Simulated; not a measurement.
# S2LuRb, r2SCAN: a self-consistent calculation at fixed positions

Program: an electronic-structure code (development build), plane waves with its own PAW datasets. The cell is a known structure type with other elements put in, at an estimated volume. It was generated, and needn't be a real material.

## Input

Lengths are in Å, energies in eV and positions fractional. Keys for the starting density, mixing and convergence are left out.

```yaml
crystal:
  lattice:
    - [4.00562, 0.0, 0.0]
    - [-2.00281, 3.468974, 0.0]
    - [0.0, -2.312646, 7.635385]
  atoms:
    - { symbol: S, position: [0.23179, 0.46358, 0.69537] }
    - { symbol: S, position: [0.76821, 0.53642, 0.30463] }
    - { symbol: Lu, position: [0.5, 0.0, 0.5] }
    - { symbol: Rb, position: [0.0, 0.0, 0.0] }
kpoints:
  mp_grid: { grid: [5, 5, 3], shift: [0.0, 0.5, 0.0] }
magnetization:
  spin_polarized: false
scf:
  occupations: { method: gaussian, width: 0.2473 }
  lower_state_search: "off"
hamiltonian:
  pseudopotentials: { kind: paw }
  xc: r2scan
basis:
  ecutwfc: 500
```

## Result

- Free energy: -19841.7386 eV per cell, -4960.4347 eV per atom (its zero depends on the PAW datasets)
- Energy extrapolated to zero smearing: -19841.7386 eV per cell
- Valence electrons: 46
- k-points at the start of the run: 24
- Spin: not polarised

Electrons near each atom are the smooth valence density's integral over a sphere (radii in Å: S 1.32, Lu 1.40, Rb 1.40). The spheres may overlap, only waves up to 11 Å⁻¹ are summed, and the values aren't ionic charges.

| Atom | Electrons |
|---|---|
| S 1 | 5.41 |
| S 2 | 5.41 |
| Lu 3 | 22.73 |
| Rb 4 | 7.49 |

Long-wave Fourier components of the smooth valence density, as its integral over the cell times exp(-iG·r), in electrons:

| h k l | d, Å | Re | Im |
|---|---|---|---|
| 0 0 1 | 7.635 | -19.1 | 0.00 |
| 0 0 2 | 3.818 | 18.8 | 0.00 |
| 0 1 -1 | 3.430 | -12.7 | 0.00 |
| 1 0 0 | 3.430 | -12.7 | 0.00 |
| 1 -1 0 | 3.430 | -12.7 | 0.00 |
| 0 1 0 | 3.320 | 16.6 | 0.00 |
| 1 0 -1 | 3.320 | 16.6 | 0.00 |
| 1 -1 1 | 3.320 | 16.6 | 0.00 |
| 0 1 -2 | 2.967 | 25.9 | 0.00 |
| 1 0 1 | 2.967 | 25.9 | 0.00 |
| 1 -1 -1 | 2.967 | 25.9 | 0.00 |
| 0 1 1 | 2.766 | -10.1 | 0.00 |
| 1 0 -2 | 2.766 | -10.1 | 0.00 |
| 1 -1 2 | 2.766 | -10.1 | 0.00 |

This state isn't known to be the ground state.
